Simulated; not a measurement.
# Ba2Hg2Ge2Se8, r2SCAN: a self-consistent calculation at fixed positions

Program: an electronic-structure code (development build), plane waves with its own PAW datasets. The cell is strained, with displaced atoms. It was generated, and needn't be a real material.

## Input

Lengths are in Å, energies in eV and positions fractional. Keys for the starting density, mixing and convergence are left out.

```yaml
crystal:
  lattice:
    - [-11.210297, -0.000108, -0.031564]
    - [0.00932, -5.491049, 3.353989]
    - [0.009427, 5.470946, 3.320811]
  atoms:
    - { symbol: Ba, position: [0.003294, 0.976042, 0.998109] }
    - { symbol: Ba, position: [0.503531, 0.999526, 0.012972] }
    - { symbol: Hg, position: [0.740485, 0.597073, 0.271209] }
    - { symbol: Hg, position: [0.245797, 0.271186, 0.593204] }
    - { symbol: Ge, position: [0.756313, 0.250502, 0.694699] }
    - { symbol: Ge, position: [0.252647, 0.693796, 0.256429] }
    - { symbol: Se, position: [0.425614, 0.909546, 0.469024] }
    - { symbol: Se, position: [0.58498, 0.476957, 0.927357] }
    - { symbol: Se, position: [0.083947, 0.916105, 0.470071] }
    - { symbol: Se, position: [0.909379, 0.437056, 0.904769] }
    - { symbol: Se, position: [0.762253, 0.883194, 0.701545] }
    - { symbol: Se, position: [0.25139, 0.703231, 0.912105] }
    - { symbol: Se, position: [0.753562, 0.175248, 0.314247] }
    - { symbol: Se, position: [0.248449, 0.323902, 0.178766] }
kpoints:
  mp_grid: { grid: [2, 3, 3], shift: [0.0, 0.5, 0.5] }
magnetization:
  spin_polarized: false
scf:
  occupations: { method: fermi_dirac }
  lower_state_search: "off"
hamiltonian:
  pseudopotentials: { kind: paw }
  xc: r2scan
basis:
  ecutwfc: 500
```

## Result

- Free energy: -92028.0727 eV per cell, -6573.4338 eV per atom (its zero depends on the PAW datasets)
- Energy extrapolated to zero smearing: -92028.0726 eV per cell
- Valence electrons: 216
- k-points at the start of the run: 10
- Spin: not polarised

Electrons near each atom are the smooth valence density's integral over a sphere (radii in Å: Ba 1.40, Hg 1.40, Ge 1.40, Se 1.40). The spheres may overlap, only waves up to 11 Å⁻¹ are summed, and the values aren't ionic charges.

| Atom | Electrons |
|---|---|
| Ba 1 | 7.34 |
| Ba 2 | 7.32 |
| Hg 3 | 18.58 |
| Hg 4 | 18.51 |
| Ge 5 | 13.37 |
| Ge 6 | 13.38 |
| Se 7 | 15.02 |
| Se 8 | 15.05 |
| Se 9 | 15.06 |
| Se 10 | 15.22 |
| Se 11 | 15.13 |
| Se 12 | 15.23 |
| Se 13 | 15.16 |
| Se 14 | 15.20 |

Long-wave Fourier components of the smooth valence density, as its integral over the cell times exp(-iG·r), in electrons:

| h k l | d, Å | Re | Im |
|---|---|---|---|
| 1 0 0 | 11.210 | 0.48 | 1.41 |
| 0 1 0 | 5.716 | -3.18 | -1.88 |
| 0 0 1 | 5.686 | -2.38 | -4.77 |
| 2 0 0 | 5.605 | -73.1 | 0.16 |
| 0 1 -1 | 5.481 | -50.9 | -0.99 |
| 1 -1 0 | 5.102 | -9.05 | -1.85 |
| 1 1 0 | 5.083 | 14.2 | -9.74 |
| 1 0 -1 | 5.081 | 11.2 | 1.75 |
| 1 0 1 | 5.061 | -14.2 | 10.7 |
| 1 1 -1 | 4.924 | 17.7 | 0.62 |
| 1 -1 1 | 4.924 | -16.1 | 0.34 |
| 2 -1 0 | 4.012 | 21.0 | -12.0 |
| 2 0 -1 | 4.001 | 23.0 | -14.7 |
| 2 1 0 | 3.993 | 25.9 | 16.4 |

This state isn't known to be the ground state.
